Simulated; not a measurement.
# Cu2Na2Te2, r2SCANh: a self-consistent calculation at fixed positions

Program: an electronic-structure code (development build), plane waves with its own PAW datasets. The cell is strained, with displaced atoms. It was generated, and needn't be a real material.

## Input

Lengths are in Å, energies in eV and positions fractional. Keys for the starting density, mixing and convergence are left out.

```yaml
crystal:
  lattice:
    - [4.361665, 0.061306, -0.007301]
    - [0.061306, 4.357188, -0.063024]
    - [-0.011852, -0.102307, 7.121862]
  atoms:
    - { symbol: Cu, position: [0.822867, 0.262258, 0.490261], spin: 1.0 }
    - { symbol: Cu, position: [0.230806, 0.817131, 0.493065], spin: 1.0 }
    - { symbol: Na, position: [0.231963, 0.248681, 0.153793], spin: 0.0 }
    - { symbol: Na, position: [0.842592, 0.717226, 0.843273], spin: 0.0 }
    - { symbol: Te, position: [0.320993, 0.286564, 0.710869], spin: 0.0 }
    - { symbol: Te, position: [0.759288, 0.73211, 0.279334], spin: 0.0 }
kpoints:
  mp_grid: { grid: [3, 3, 2], shift: [0, 0, 0] }
magnetization:
  spin_polarized: true
scf:
  occupations: { method: cold, width: 0.0773 }
hamiltonian:
  pseudopotentials: { kind: paw }
  xc: r2scanh
basis:
  ecutwfc: 500
```

## Result

The hybrid ran on the mesh above. Its free energy and density were then corrected to a 4×4×3 mesh, by adding the change that an r2SCAN run showed between the two meshes.

- Free energy: -30230.9845 eV per cell, -5038.4974 eV per atom (its zero depends on the PAW datasets)
- Valence electrons: 88
- k-points at the start of the run: 10
- Spin: collinear, with every site's spin moment under 0.01 μB

Electrons near each atom are the smooth valence density's integral over a sphere (radii in Å: Cu 1.40, Na 1.40, Te 1.40). The spheres may overlap, only waves up to 11 Å⁻¹ are summed, and the values aren't ionic charges.

| Atom | Electrons |
|---|---|
| Cu 1 | 18.55 |
| Cu 2 | 18.53 |
| Na 3 | 8.27 |
| Na 4 | 8.27 |
| Te 5 | 14.27 |
| Te 6 | 14.30 |

Long-wave Fourier components of the smooth valence density, as the integral over the cell of the density times exp(-iG·r), in electrons:

| h k l | d, Å | Re | Im |
|---|---|---|---|
| 0 0 1 | 7.120 | -32.8 | -1.98 |
| 1 0 0 | 4.360 | 9.80 | -1.61 |
| 0 1 0 | 4.354 | -0.12 | -1.33 |
| 0 1 -1 | 3.763 | -14.6 | 4.51 |
| 1 0 -1 | 3.723 | -15.3 | 4.40 |
| 1 0 1 | 3.714 | 4.72 | -1.99 |
| 0 1 1 | 3.668 | 3.92 | -0.96 |
| 0 0 2 | 3.560 | 6.14 | 1.97 |
| 1 1 0 | 3.125 | -3.33 | -4.79 |
| 1 -1 0 | 3.039 | 3.76 | -9.85 |
| 1 1 -1 | 2.886 | -20.5 | 10.2 |
| 1 1 1 | 2.838 | -38.7 | 12.0 |
| 1 -1 1 | 2.813 | 32.5 | 0.30 |
| 0 1 -2 | 2.796 | 26.2 | -1.61 |

This state isn't known to be the ground state.
